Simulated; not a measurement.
# Pd2Se3K2, PBE: a self-consistent calculation at fixed positions

Program: an electronic-structure code (development build), plane waves with its own PAW datasets. The cell is a crystal's, with a point defect. It was generated, and needn't be a real material.

## Input

Lengths are in Å, energies in eV and positions fractional. Keys for the starting density, mixing and convergence are left out.

```yaml
crystal:
  lattice:
    - [7.687172, 0.123438, -0.054805]
    - [0.123438, 7.8132, 0.024718]
    - [-0.026089, 0.011767, 3.622041]
  atoms:
    - { symbol: Pd, position: [0.487787, 0.993626, 0.046285] }
    - { symbol: Pd, position: [0.018637, 0.493223, 0.032325] }
    - { symbol: Se, position: [0.342686, 0.150275, 0.487713] }
    - { symbol: Se, position: [0.63776, 0.830978, 0.499961] }
    - { symbol: Se, position: [0.141516, 0.643771, 0.539468] }
    - { symbol: K, position: [0.989862, 0.979889, 0.0265] }
    - { symbol: K, position: [0.513629, 0.500986, 0.985819] }
kpoints:
  mp_grid: { grid: [3, 3, 5], shift: [0.0, 0.5, 0.5] }
magnetization:
  spin_polarized: false
scf:
  occupations: { method: fermi_dirac }
  lower_state_search: "off"
hamiltonian:
  pseudopotentials: { kind: paw }
  xc: pbe
basis:
  ecutwfc: 420
```

## Result

- Free energy: -33431.5323 eV per cell, -4775.9332 eV per atom (its zero depends on the PAW datasets)
- Energy extrapolated to zero smearing: -33431.4210 eV per cell
- Valence electrons: 102
- k-points at the start of the run: 23
- Spin: not polarised

Electrons near each atom are the smooth valence density's integral over a sphere (radii in Å: Pd 1.40, Se 1.40, K 1.40). The spheres may overlap, only waves up to 11 Å⁻¹ are summed, and the values aren't ionic charges.

| Atom | Electrons |
|---|---|
| Pd 1 | 17.44 |
| Pd 2 | 17.21 |
| Se 3 | 15.07 |
| Se 4 | 15.06 |
| Se 5 | 15.08 |
| K 6 | 7.82 |
| K 7 | 7.83 |

Long-wave Fourier components of the smooth valence density, as its integral over the cell times exp(-iG·r), in electrons:

| h k l | d, Å | Re | Im |
|---|---|---|---|
| 0 1 0 | 7.810 | 6.79 | 13.9 |
| 1 0 0 | 7.684 | -8.62 | -14.9 |
| 1 1 0 | 5.567 | -42.0 | 10.6 |
| 1 -1 0 | 5.392 | -20.7 | 0.70 |
| 0 2 0 | 3.905 | 25.9 | -9.78 |
| 2 0 0 | 3.842 | 29.1 | -14.4 |
| 0 0 1 | 3.622 | 1.09 | -4.88 |
| 1 2 0 | 3.527 | -21.7 | -7.25 |
| 2 1 0 | 3.492 | 25.7 | 15.4 |
| 1 -2 0 | 3.437 | 29.8 | 4.82 |
| 2 -1 0 | 3.405 | -29.4 | 13.3 |
| 1 0 -1 | 3.295 | 6.03 | 6.01 |
| 0 1 1 | 3.294 | -8.61 | -13.6 |
| 0 1 -1 | 3.277 | -3.01 | -4.14 |

This state isn't known to be the ground state.
